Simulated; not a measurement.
# Se, PBE: a self-consistent calculation at fixed positions

Program: an electronic-structure code (development build), plane waves with its own PAW datasets. The system is an isolated atom, molecule or cluster in a periodic box.

## Input

Lengths are in Å, energies in eV and positions fractional. Keys for the starting density, mixing and convergence are left out.

```yaml
crystal:
  lattice:
    - [9.006532, 0.0, 0.0]
    - [0.0, 5.98437, 0.0]
    - [0.0, 0.0, 6.652851]
  atoms:
    - { symbol: Se, position: [0.417187, 0.097236, 0.595334] }
kpoints:
  mp_grid: { grid: [1, 1, 1], shift: [0.0, 0.0, 0.0] }
magnetization:
  spin_polarized: false
scf:
  occupations: { method: fermi_dirac }
  lower_state_search: "off"
hamiltonian:
  pseudopotentials: { kind: paw }
  xc: pbe
basis:
  ecutwfc: 420
```

## Result

- Free energy: -5465.8924 eV per cell, -5465.8924 eV per atom (its zero depends on the PAW datasets)
- Energy extrapolated to zero smearing: -5465.7016 eV per cell
- Valence electrons: 16
- k-points at the start of the run: 1
- Spin: not polarised

Electrons near each atom are the smooth valence density's integral over a sphere (radii in Å: Se 1.40). The spheres may overlap, only waves up to 11 Å⁻¹ are summed, and the values aren't ionic charges.

| Atom | Electrons |
|---|---|
| Se 1 | 14.46 |

Long-wave Fourier components of the smooth valence density, as its integral over the cell times exp(-iG·r), in electrons:

| h k l | d, Å | Re | Im |
|---|---|---|---|
| 1 0 0 | 9.007 | -13.1 | -7.54 |
| 0 0 1 | 6.653 | -12.0 | 8.19 |
| 0 1 0 | 5.984 | 11.7 | -8.17 |
| 1 0 1 | 5.351 | 13.8 | -1.09 |
| 1 0 -1 | 5.351 | 6.04 | 12.5 |
| 1 1 0 | 4.984 | -13.5 | 1.23 |
| 1 -1 0 | 4.984 | -5.78 | -12.3 |
| 2 0 0 | 4.503 | 6.63 | 11.3 |
| 0 1 1 | 4.449 | -4.62 | 12.2 |
| 0 1 -1 | 4.449 | -13.1 | 0.16 |
| 1 1 1 | 3.989 | 9.67 | -7.98 |
| 1 1 -1 | 3.989 | 11.0 | 6.10 |
| 1 -1 1 | 3.989 | 10.8 | 6.36 |
| 1 -1 -1 | 3.989 | -1.99 | 12.4 |

This state isn't known to be the ground state.
